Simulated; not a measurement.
# PdBr2, r2SCAN: a self-consistent calculation at fixed positions

Program: an electronic-structure code (development build), plane waves with its own PAW datasets. The system is an isolated atom, molecule or cluster in a periodic box.

## Input

Lengths are in Å, energies in eV and positions fractional. Keys for the starting density, mixing and convergence are left out.

```yaml
crystal:
  lattice:
    - [13.607537, 0.0, 0.0]
    - [0.0, 11.350092, 0.0]
    - [0.0, 0.0, 13.868048]
  atoms:
    - { symbol: Pd, position: [0.571616627, 0.468232217, 0.430612911], spin: 1 }
    - { symbol: Br, position: [0.390554066, 0.531767783, 0.383217496] }
    - { symbol: Br, position: [0.609445934, 0.507620915, 0.616782504] }
kpoints:
  mp_grid: { grid: [1, 1, 1], shift: [0.0, 0.0, 0.0] }
magnetization:
  spin_polarized: true
scf:
  occupations: { method: fermi_dirac }
hamiltonian:
  pseudopotentials: { kind: paw }
  xc: r2scan
basis:
  ecutwfc: 500
```

## Result

- Free energy: -12569.1611 eV per cell, -4189.7204 eV per atom (its zero depends on the PAW datasets)
- Energy extrapolated to zero smearing: -12569.0929 eV per cell
- Valence electrons: 32
- k-points at the start of the run: 1
- Spin: collinear
- Total spin moment of the cell: about 2.0 μB

Electrons near each atom are the smooth valence density's integral over a sphere (radii in Å: Pd 1.40, Br 1.40). The spheres may overlap, only waves up to 11 Å⁻¹ are summed, and the values aren't ionic charges. The spin moments are the program's own, from other spheres that don't overlap.

| Atom | Electrons | Spin moment, μB |
|---|---|---|
| Pd 1 | 16.75 | 0.96 |
| Br 2 | 5.90 | 0.34 |
| Br 3 | 5.90 | 0.34 |

Long-wave Fourier components of the smooth valence density, as its integral over the cell times exp(-iG·r), in electrons:

| h k l | d, Å | Re | Im |
|---|---|---|---|
| 0 0 1 | 13.868 | -25.9 | -7.25 |
| 1 0 0 | 13.607 | -26.2 | 7.47 |
| 0 1 0 | 11.350 | -30.0 | -1.72 |
| 1 0 1 | 9.713 | 18.9 | -0.23 |
| 1 0 -1 | 9.713 | 23.8 | -13.1 |
| 0 1 1 | 8.783 | 23.6 | 8.63 |
| 0 1 -1 | 8.783 | 25.1 | -5.00 |
| 1 1 0 | 8.716 | 26.6 | -5.43 |
| 1 -1 0 | 8.716 | 22.6 | -8.91 |
| 1 1 1 | 7.380 | -18.8 | -2.63 |
| 1 1 -1 | 7.380 | -24.7 | 11.8 |
| 1 -1 1 | 7.380 | -16.9 | 3.29 |
| 1 -1 -1 | 7.380 | -19.9 | 13.0 |
| 0 0 2 | 6.934 | 11.8 | 12.3 |

This state isn't known to be the ground state.
